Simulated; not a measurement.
# Br6Ti2, r2SCAN +U: a self-consistent calculation at fixed positions

Program: an electronic-structure code (development build), plane waves with its own PAW datasets. The cell is disordered. It was generated, and needn't be a real material.

## Input

Lengths are in Å, energies in eV and positions fractional. Keys for the starting density, mixing and convergence are left out.

```yaml
crystal:
  lattice:
    - [6.574945, -0.22, 0.878654]
    - [-0.355608, 6.052384, 0.062693]
    - [1.289206, -1.064353, 6.612355]
  atoms:
    - { symbol: Br, position: [0.33464, 0.09069, 0.427396] }
    - { symbol: Br, position: [0.235264, 0.759888, 0.080482] }
    - { symbol: Br, position: [0.746383, 0.008498, 0.511235] }
    - { symbol: Br, position: [0.545302, 0.44582, 0.746706] }
    - { symbol: Ti, position: [0.025052, 0.700032, 0.691289] }
    - { symbol: Ti, position: [0.590611, 0.554993, 0.251139] }
    - { symbol: Br, position: [0.056452, 0.325722, 0.248952] }
    - { symbol: Br, position: [0.644265, 0.047633, 0.98116] }
kpoints:
  mp_grid: { grid: [3, 3, 3], shift: [0.5, 0.5, 0.0] }
magnetization:
  spin_polarized: false
scf:
  occupations: { method: gaussian, width: 0.1547 }
  lower_state_search: "off"
hamiltonian:
  pseudopotentials: { kind: paw }
  xc: r2scan
  hubbard:
    projectors: all-electron-ortho-atomic
    sites: [{ species: Ti, l: d, u_eff: 4.87 }]
basis:
  ecutwfc: 500
```

## Result

- Free energy: -21758.9819 eV per cell, -2719.8727 eV per atom (its zero depends on the PAW datasets)
- Energy extrapolated to zero smearing: -21758.9355 eV per cell
- Valence electrons: 66
- k-points at the start of the run: 14
- Spin: not polarised

Electrons near each atom are the smooth valence density's integral over a sphere (radii in Å: Br 1.40, Ti 1.40). The spheres may overlap, only waves up to 11 Å⁻¹ are summed, and the values aren't ionic charges.

| Atom | Electrons |
|---|---|
| Br 1 | 6.03 |
| Br 2 | 5.97 |
| Br 3 | 5.96 |
| Br 4 | 6.02 |
| Ti 5 | 10.06 |
| Ti 6 | 10.06 |
| Br 7 | 5.94 |
| Br 8 | 6.01 |

Eigenvalues of the Hubbard occupation matrices (for one spin):

- Ti 5 3d: 0.02 0.03 0.03 0.06 1.00
- Ti 6 3d: 0.02 0.03 0.03 0.06 0.99

Long-wave Fourier components of the smooth valence density, as its integral over the cell times exp(-iG·r), in electrons:

| h k l | d, Å | Re | Im |
|---|---|---|---|
| 0 0 1 | 6.400 | -3.97 | -4.91 |
| 1 0 0 | 6.281 | -4.74 | 3.13 |
| 0 1 0 | 5.983 | -4.09 | 6.46 |
| 1 0 1 | 5.403 | -5.83 | 6.06 |
| 0 1 -1 | 4.700 | 3.78 | -0.17 |
| 1 -1 0 | 4.426 | -0.68 | -6.05 |
| 1 -1 1 | 4.350 | 3.39 | -1.61 |
| 1 1 0 | 4.243 | 4.16 | 5.63 |
| 0 1 1 | 4.102 | -7.95 | 4.46 |
| 1 0 -1 | 3.914 | -1.79 | -7.88 |
| 1 1 1 | 3.739 | -12.8 | -1.19 |
| 1 1 -1 | 3.364 | 21.5 | -1.15 |
| 1 0 2 | 3.297 | -3.46 | -8.01 |
| 2 0 1 | 3.248 | -5.32 | 0.70 |

This state isn't known to be the ground state.
